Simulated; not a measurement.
# S4SnCdCu2, PBE: a self-consistent calculation at fixed positions

Program: an electronic-structure code (development build), plane waves with its own PAW datasets. The cell is a known structure type with other elements put in, at an estimated volume. It was generated, and needn't be a real material.

## Input

Lengths are in Å, energies in eV and positions fractional. Keys for the starting density, mixing and convergence are left out.

```yaml
crystal:
  lattice:
    - [0.0, 5.659473, 0.0]
    - [5.659473, 0.0, 0.0]
    - [2.829736, 2.829736, -5.531657]
  atoms:
    - { symbol: S, position: [0.39975, 0.39975, 0.7247] }
    - { symbol: S, position: [0.60025, 0.12445, 0.2753] }
    - { symbol: S, position: [0.87555, 0.87555, 0.7247] }
    - { symbol: S, position: [0.12445, 0.60025, 0.2753] }
    - { symbol: Sn, position: [0.5, 0.5, 0.0] }
    - { symbol: Cd, position: [0.0, 0.0, 0.0] }
    - { symbol: Cu, position: [0.75, 0.25, 0.5] }
    - { symbol: Cu, position: [0.25, 0.75, 0.5] }
kpoints:
  mp_grid: { grid: [4, 4, 3], shift: [0.0, 0.0, 0.5] }
magnetization:
  spin_polarized: false
scf:
  occupations: { method: fermi_dirac }
  lower_state_search: "off"
hamiltonian:
  pseudopotentials: { kind: paw }
  xc: pbe
basis:
  ecutwfc: 420
```

## Result

- Free energy: -31140.5861 eV per cell, -3892.5733 eV per atom (its zero depends on the PAW datasets)
- Energy extrapolated to zero smearing: -31140.5840 eV per cell
- Valence electrons: 96
- k-points at the start of the run: 17
- Spin: not polarised

Electrons near each atom are the smooth valence density's integral over a sphere (radii in Å: S 1.32, Sn 1.40, Cd 1.40, Cu 1.40). The spheres may overlap, only waves up to 11 Å⁻¹ are summed, and the values aren't ionic charges.

| Atom | Electrons |
|---|---|
| S 1 | 5.39 |
| S 2 | 5.39 |
| S 3 | 5.39 |
| S 4 | 5.39 |
| Sn 5 | 12.31 |
| Cd 6 | 18.66 |
| Cu 7 | 18.55 |
| Cu 8 | 18.55 |

Long-wave Fourier components of the smooth valence density, as its integral over the cell times exp(-iG·r), in electrons:

| h k l | d, Å | Re | Im |
|---|---|---|---|
| 0 0 1 | 5.532 | -8.86 | 0.00 |
| 0 1 1 | 5.038 | 5.06 | 0.00 |
| 1 0 1 | 5.038 | 5.06 | 0.00 |
| 0 1 0 | 5.038 | 5.06 | 0.00 |
| 1 0 0 | 5.038 | 5.06 | 0.00 |
| 1 1 1 | 4.002 | -6.79 | 0.00 |
| 1 -1 0 | 4.002 | -6.79 | 0.00 |
| 1 1 2 | 3.242 | 52.8 | -11.7 |
| 1 1 0 | 3.242 | 52.8 | 11.7 |
| 1 -1 1 | 3.242 | 52.8 | 11.7 |
| 1 -1 -1 | 3.242 | 52.8 | -11.7 |
| 0 1 2 | 3.090 | 6.20 | 0.00 |
| 0 1 -1 | 3.090 | 6.20 | 0.00 |
| 1 0 2 | 3.090 | 6.20 | 0.00 |

This state isn't known to be the ground state.
